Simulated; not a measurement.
# F6BHgCs2, a composed functional: a self-consistent calculation at fixed positions

Program: an electronic-structure code (development build), plane waves with its own PAW datasets. The cell is a crystal's, with a point defect. It was generated, and needn't be a real material.

## Input

Lengths are in Å, energies in eV and positions fractional. Keys for the starting density, mixing and convergence are left out.

```yaml
crystal:
  lattice:
    - [0.027202, 4.509315, 4.434315]
    - [4.534152, 0.033201, 4.428315]
    - [4.59232, 4.561483, -0.024966]
  atoms:
    - { symbol: F, position: [0.783311, 0.217726, 0.240694] }
    - { symbol: F, position: [0.216954, 0.81388, 0.255138] }
    - { symbol: F, position: [0.215521, 0.769936, 0.799794] }
    - { symbol: F, position: [0.762445, 0.242945, 0.765709] }
    - { symbol: F, position: [0.229782, 0.211523, 0.787162] }
    - { symbol: F, position: [0.797712, 0.732117, 0.259459] }
    - { symbol: B, position: [0.479583, 0.459399, 0.506665] }
    - { symbol: Hg, position: [0.960552, 0.004669, 0.029763] }
    - { symbol: Cs, position: [0.242784, 0.2555, 0.239228] }
    - { symbol: Cs, position: [0.725464, 0.788459, 0.730301] }
kpoints:
  mp_grid: { grid: [4, 4, 4], shift: [0.0, 0.0, 0.0] }
magnetization:
  spin_polarized: false
scf:
  occupations: { method: tetrahedron }
  lower_state_search: "off"
hamiltonian:
  pseudopotentials: { kind: paw }
  xc: { exchange: slater, correlation: lyp }
basis:
  ecutwfc: 420
```

## Result

- Free energy: -29142.8303 eV per cell, -2914.2830 eV per atom (its zero depends on the PAW datasets)
- Valence electrons: 83
- k-points at the start of the run: 36
- Spin: not polarised

Electrons near each atom are the smooth valence density's integral over a sphere (radii in Å: F 0.96, B 1.15, Hg 1.40, Cs 1.40). The spheres may overlap, only waves up to 11 Å⁻¹ are summed, and the values aren't ionic charges.

| Atom | Electrons |
|---|---|
| F 1 | 6.66 |
| F 2 | 6.59 |
| F 3 | 6.60 |
| F 4 | 6.61 |
| F 5 | 6.59 |
| F 6 | 6.65 |
| B 7 | 1.69 |
| Hg 8 | 19.02 |
| Cs 9 | 6.65 |
| Cs 10 | 6.65 |

Long-wave Fourier components of the smooth valence density, as its integral over the cell times exp(-iG·r), in electrons:

| h k l | d, Å | Re | Im |
|---|---|---|---|
| 0 0 1 | 5.252 | 18.0 | -3.50 |
| 1 1 1 | 5.213 | 18.1 | -0.23 |
| 1 0 0 | 5.172 | 20.8 | 3.60 |
| 0 1 0 | 5.163 | 21.6 | -1.34 |
| 0 1 1 | 4.549 | 19.4 | -4.13 |
| 1 0 1 | 4.518 | 19.3 | -5.42 |
| 1 1 0 | 4.444 | 19.5 | 2.42 |
| 1 1 2 | 3.236 | 10.3 | 2.12 |
| 1 0 -1 | 3.190 | 9.63 | 5.11 |
| 1 -1 0 | 3.176 | 9.95 | -0.14 |
| 0 1 -1 | 3.175 | 9.93 | 0.37 |
| 1 2 1 | 3.168 | 9.04 | -4.49 |
| 2 1 1 | 3.162 | 9.69 | 6.90 |
| 0 1 2 | 2.756 | 3.94 | -3.23 |

This state isn't known to be the ground state.
